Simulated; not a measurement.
# TeCs2Br6, a composed functional: a self-consistent calculation at fixed positions

Program: an electronic-structure code (development build), plane waves with its own PAW datasets. The cell is a slab in vacuum. It was generated, and needn't be a real material.

## Input

Lengths are in Å, energies in eV and positions fractional. Keys for the starting density, mixing and convergence are left out.

```yaml
crystal:
  lattice:
    - [7.549637, 0.0, 0.0]
    - [-0.045323, -7.459689, 0.0]
    - [0.0, 0.0, 19.87360722]
  atoms:
    - { symbol: Te, position: [0.661591, 0.375011, 0.57229707] }
    - { symbol: Cs, position: [0.141446, 0.379503, 0.43441907] }
    - { symbol: Cs, position: [0.639783, 0.900613, 0.43296128] }
    - { symbol: Br, position: [0.360929, 0.616013, 0.56053886] }
    - { symbol: Br, position: [0.856801, 0.632363, 0.56721135] }
    - { symbol: Br, position: [0.840484, 0.124596, 0.56581442] }
    - { symbol: Br, position: [0.376722, 0.126859, 0.57131551] }
    - { symbol: Br, position: [0.12574, 0.885501, 0.42770293] }
    - { symbol: Br, position: [0.624522, 0.377449, 0.43943534] }
kpoints:
  mp_grid: { grid: [3, 3, 1], shift: [0.5, 0.5, 0.0] }
magnetization:
  spin_polarized: false
scf:
  occupations: { method: fermi_dirac }
  lower_state_search: "off"
hamiltonian:
  pseudopotentials: { kind: paw }
  xc:
    exchange: { pbe: { weight: 1.0, kappa: 0.514, mu: 0.152 } }
    correlation: { pbe: { weight: 1.0, beta: 0.0726 } }
efield:
  axis: 3
  dipole_correction: true
basis:
  ecutwfc: 420
```

## Result

- Free energy: -34558.8656 eV per cell, -3839.8740 eV per atom (its zero depends on the PAW datasets)
- Energy extrapolated to zero smearing: -34558.8437 eV per cell
- Valence electrons: 76
- k-points at the start of the run: 5
- Spin: not polarised

Electrons near each atom are the smooth valence density's integral over a sphere (radii in Å: Te 1.40, Cs 1.40, Br 1.40). The spheres may overlap, only waves up to 11 Å⁻¹ are summed, and the values aren't ionic charges.

| Atom | Electrons |
|---|---|
| Te 1 | 14.07 |
| Cs 2 | 6.67 |
| Cs 3 | 6.67 |
| Br 4 | 6.00 |
| Br 5 | 6.12 |
| Br 6 | 6.19 |
| Br 7 | 6.00 |
| Br 8 | 6.02 |
| Br 9 | 6.05 |

Long-wave Fourier components of the smooth valence density, as the integral over the cell of the density times exp(-iG·r), in electrons:

| h k l | d, Å | Re | Im |
|---|---|---|---|
| 0 0 1 | 19.874 | -67.8 | 5.48 |
| 0 0 2 | 9.937 | 46.2 | -9.58 |
| 1 0 0 | 7.550 | -8.81 | 12.4 |
| 0 1 0 | 7.460 | -9.07 | -10.8 |
| 1 0 1 | 7.057 | 2.10 | -15.3 |
| 1 0 -1 | 7.057 | 13.8 | -6.97 |
| 0 1 1 | 6.984 | 12.9 | 4.76 |
| 0 1 -1 | 6.984 | 3.72 | 14.6 |
| 0 0 3 | 6.625 | -18.4 | 11.4 |
| 1 0 2 | 6.011 | 4.38 | 14.8 |
| 1 0 -2 | 6.011 | -15.7 | 0.65 |
| 0 1 2 | 5.966 | -14.0 | 1.86 |
| 0 1 -2 | 5.966 | 1.52 | -15.0 |
| 1 -1 0 | 5.322 | -2.92 | -11.3 |

This state isn't known to be the ground state.
